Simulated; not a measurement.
# Ru4K6, LDA: a self-consistent calculation at fixed positions

Program: an electronic-structure code (development build), plane waves with its own PAW datasets. The cell is a known structure type with other elements put in, then strained and with its atoms displaced. It was generated, and needn't be a real material.

## Input

Lengths are in Å, energies in eV and positions fractional. Keys for the starting density, mixing and convergence are left out.

```yaml
crystal:
  lattice:
    - [4.156997, 4.393939, 0.033342]
    - [4.336813, -4.569527, 0.051945]
    - [2.160386, -0.028727, -8.686164]
  atoms:
    - { symbol: Ru, position: [0.873917, 0.314796, 0.833501] }
    - { symbol: Ru, position: [0.693784, 0.127216, 0.6573] }
    - { symbol: Ru, position: [0.125571, 0.693819, 0.159881] }
    - { symbol: Ru, position: [0.328126, 0.877021, 0.336701] }
    - { symbol: K, position: [0.759666, 0.676254, 0.502565] }
    - { symbol: K, position: [0.333769, 0.242802, 0.985915] }
    - { symbol: K, position: [0.252047, 0.337111, 0.492595] }
    - { symbol: K, position: [0.665072, 0.761228, 0.013777] }
    - { symbol: K, position: [0.163839, 0.848048, 0.743863] }
    - { symbol: K, position: [0.846847, 0.165003, 0.249256] }
kpoints:
  mp_grid: { grid: [3, 3, 2], shift: [0.5, 0.0, 0.5] }
magnetization:
  spin_polarized: false
scf:
  occupations: { method: fermi_dirac }
  lower_state_search: "off"
hamiltonian:
  pseudopotentials: { kind: paw }
  xc: lda
basis:
  ecutwfc: 420
```

## Result

- Free energy: -31995.5738 eV per cell, -3199.5574 eV per atom (its zero depends on the PAW datasets)
- Energy extrapolated to zero smearing: -31995.0792 eV per cell
- Valence electrons: 118
- k-points at the start of the run: 9
- Spin: not polarised

Electrons near each atom are the smooth valence density's integral over a sphere (radii in Å: Ru 1.40, K 1.40). The spheres may overlap, only waves up to 11 Å⁻¹ are summed, and the values aren't ionic charges.

| Atom | Electrons |
|---|---|
| Ru 1 | 14.82 |
| Ru 2 | 14.82 |
| Ru 3 | 14.79 |
| Ru 4 | 14.79 |
| K 5 | 7.86 |
| K 6 | 7.86 |
| K 7 | 7.86 |
| K 8 | 7.86 |
| K 9 | 7.85 |
| K 10 | 7.86 |

Long-wave Fourier components of the smooth valence density, as its integral over the cell times exp(-iG·r), in electrons:

| h k l | d, Å | Re | Im |
|---|---|---|---|
| 0 0 1 | 8.707 | -0.80 | -0.23 |
| 0 1 0 | 6.198 | 11.4 | -0.01 |
| 1 0 0 | 5.953 | 9.23 | 0.49 |
| 0 1 1 | 5.516 | 19.2 | -0.03 |
| 1 0 1 | 5.355 | -16.8 | 0.45 |
| 0 1 -1 | 4.684 | -32.8 | 0.94 |
| 1 0 -1 | 4.567 | 30.9 | -2.08 |
| 1 -1 0 | 4.479 | -29.7 | 0.84 |
| 0 0 2 | 4.354 | -9.47 | -1.03 |
| 1 1 0 | 4.129 | 8.55 | -0.92 |
| 1 1 1 | 4.118 | -0.26 | 0.79 |
| 1 -1 1 | 3.989 | -2.66 | -0.79 |
| 1 -1 -1 | 3.977 | 3.00 | -1.01 |
| 0 1 2 | 3.890 | -7.52 | -0.19 |

This state isn't known to be the ground state.
